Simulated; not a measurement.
# Ca4Ni4Co4, r2SCAN: a self-consistent calculation at fixed positions

Program: an electronic-structure code (development build), plane waves with its own PAW datasets. The cell is a known structure type with other elements put in, at an estimated volume. It was generated, and needn't be a real material.

## Input

Lengths are in Å, energies in eV and positions fractional. Keys for the starting density, mixing and convergence are left out.

```yaml
crystal:
  lattice:
    - [5.318896, 0.0, 0.0]
    - [0.0, 3.876884, 0.0]
    - [0.0, 0.0, 10.58801]
  atoms:
    - { symbol: Ca, position: [0.1194, 0.25, 0.35634] }
    - { symbol: Ca, position: [0.3806, 0.75, 0.85634] }
    - { symbol: Ca, position: [0.6194, 0.25, 0.14366] }
    - { symbol: Ca, position: [0.8806, 0.75, 0.64366] }
    - { symbol: Ni, position: [0.1006, 0.25, 0.04415] }
    - { symbol: Ni, position: [0.3994, 0.75, 0.54415] }
    - { symbol: Ni, position: [0.6006, 0.25, 0.45585] }
    - { symbol: Ni, position: [0.8994, 0.75, 0.95585] }
    - { symbol: Co, position: [0.3646, 0.25, 0.62877] }
    - { symbol: Co, position: [0.1354, 0.75, 0.12877] }
    - { symbol: Co, position: [0.8646, 0.25, 0.87123] }
    - { symbol: Co, position: [0.6354, 0.75, 0.37123] }
kpoints:
  mp_grid: { grid: [4, 5, 2], shift: [0.0, 0.0, 0.5] }
magnetization:
  spin_polarized: false
scf:
  occupations: { method: methfessel_paxton, width: 0.0436 }
  lower_state_search: "off"
hamiltonian:
  pseudopotentials: { kind: paw }
  xc: r2scan
basis:
  ecutwfc: 500
```

## Result

- Free energy: -51188.6607 eV per cell, -4265.7217 eV per atom (its zero depends on the PAW datasets)
- Energy extrapolated to zero smearing: -51188.6596 eV per cell
- Valence electrons: 180
- k-points at the start of the run: 9
- Spin: not polarised

Electrons near each atom are the smooth valence density's integral over a sphere (radii in Å: Ca 1.40, Ni 1.38, Co 1.39). The spheres may overlap, only waves up to 11 Å⁻¹ are summed, and the values aren't ionic charges.

| Atom | Electrons |
|---|---|
| Ca 1 | 8.49 |
| Ca 2 | 8.49 |
| Ca 3 | 8.49 |
| Ca 4 | 8.49 |
| Ni 5 | 18.21 |
| Ni 6 | 18.21 |
| Ni 7 | 18.21 |
| Ni 8 | 18.21 |
| Co 9 | 16.91 |
| Co 10 | 16.91 |
| Co 11 | 16.91 |
| Co 12 | 16.91 |

Long-wave Fourier components of the smooth valence density, as its integral over the cell times exp(-iG·r), in electrons:

| h k l | d, Å | Re | Im |
|---|---|---|---|
| 0 0 2 | 5.294 | 45.2 | 0.00 |
| 1 0 1 | 4.753 | 63.1 | 0.00 |
| 1 0 -1 | 4.753 | 63.1 | 0.00 |
| 1 0 2 | 3.752 | -43.0 | 0.00 |
| 1 0 -2 | 3.752 | 43.0 | 0.00 |
| 0 1 1 | 3.640 | 3.25 | 0.00 |
| 0 1 -1 | 3.640 | -3.25 | 0.00 |
| 1 1 1 | 3.004 | 4.67 | 0.00 |
| 1 1 -1 | 3.004 | 4.67 | 0.00 |
| 1 -1 1 | 3.004 | -4.67 | 0.00 |
| 1 -1 -1 | 3.004 | -4.67 | 0.00 |
| 1 0 3 | 2.941 | 18.9 | 0.00 |
| 1 0 -3 | 2.941 | 18.9 | 0.00 |
| 1 1 2 | 2.696 | 23.9 | 0.00 |

This state isn't known to be the ground state.
